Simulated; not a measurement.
# Se2O8H4, PBE: a self-consistent calculation at fixed positions

Program: an electronic-structure code (development build), plane waves with its own PAW datasets. The cell is a known structure type with other elements put in, then strained and with its atoms displaced. It was generated, and needn't be a real material.

## Input

Lengths are in Å, energies in eV and positions fractional. Keys for the starting density, mixing and convergence are left out.

```yaml
crystal:
  lattice:
    - [-0.014473, 4.988681, -0.010614]
    - [4.30048, -2.506948, -0.057533]
    - [-0.900151, 2.515343, -8.476132]
  atoms:
    - { symbol: Se, position: [0.074546, 0.738698, 0.748139] }
    - { symbol: Se, position: [0.909546, 0.22766, 0.257301] }
    - { symbol: O, position: [0.764357, 0.505421, 0.813885] }
    - { symbol: O, position: [0.086537, 0.984685, 0.664088] }
    - { symbol: O, position: [0.226817, 0.477712, 0.167527] }
    - { symbol: O, position: [0.923119, 0.009197, 0.325365] }
    - { symbol: O, position: [0.267332, 0.898022, 0.913404] }
    - { symbol: O, position: [0.24874, 0.580361, 0.605267] }
    - { symbol: O, position: [0.72312, 0.06372, 0.107281] }
    - { symbol: O, position: [0.743021, 0.405637, 0.394236] }
    - { symbol: H, position: [0.492777, 0.136098, 0.862519] }
    - { symbol: H, position: [0.205523, 0.372374, 0.626494] }
    - { symbol: H, position: [0.531469, 0.901205, 0.140031] }
    - { symbol: H, position: [0.775879, 0.61762, 0.362486] }
kpoints:
  mp_grid: { grid: [4, 4, 2], shift: [0.0, 0.5, 0.5] }
magnetization:
  spin_polarized: false
scf:
  occupations: { method: cold, width: 0.0147 }
  lower_state_search: "off"
hamiltonian:
  pseudopotentials: { kind: paw }
  xc: pbe
basis:
  ecutwfc: 420
```

## Result

- Free energy: -15526.0841 eV per cell, -1109.0060 eV per atom (its zero depends on the PAW datasets)
- Energy extrapolated to zero smearing: -15526.0841 eV per cell
- Valence electrons: 84
- k-points at the start of the run: 16
- Spin: not polarised

Electrons near each atom are the smooth valence density's integral over a sphere (radii in Å: Se 1.40, O 0.95, H 0.66). The spheres may overlap, only waves up to 11 Å⁻¹ are summed, and the values aren't ionic charges.

| Atom | Electrons |
|---|---|
| Se 1 | 19.53 |
| Se 2 | 20.05 |
| O 3 | 6.17 |
| O 4 | 5.92 |
| O 5 | 5.91 |
| O 6 | 6.29 |
| O 7 | 5.65 |
| O 8 | 6.01 |
| O 9 | 6.04 |
| O 10 | 5.94 |
| H 11 | 0.61 |
| H 12 | 0.96 |
| H 13 | 1.23 |
| H 14 | 0.79 |

Long-wave Fourier components of the smooth valence density, as its integral over the cell times exp(-iG·r), in electrons:

| h k l | d, Å | Re | Im |
|---|---|---|---|
| 0 0 1 | 8.483 | -0.97 | -0.56 |
| 0 1 0 | 4.276 | 0.95 | 0.29 |
| 0 0 2 | 4.242 | -30.8 | -0.83 |
| 1 -1 1 | 4.236 | 29.6 | -1.19 |
| 1 0 0 | 4.209 | 29.3 | 0.84 |
| 1 -1 0 | 4.137 | -14.7 | 0.91 |
| 1 0 1 | 4.127 | 14.1 | -0.24 |
| 0 1 -1 | 3.965 | 36.0 | 5.26 |
| 0 1 1 | 3.687 | -24.1 | -2.62 |
| 1 -1 2 | 3.517 | 22.2 | -1.38 |
| 1 0 -1 | 3.493 | -25.0 | -1.24 |
| 1 0 2 | 3.356 | -38.2 | -3.01 |
| 1 -1 -1 | 3.354 | -37.6 | 2.23 |
| 0 1 -2 | 3.157 | -0.99 | 1.09 |

This state isn't known to be the ground state.
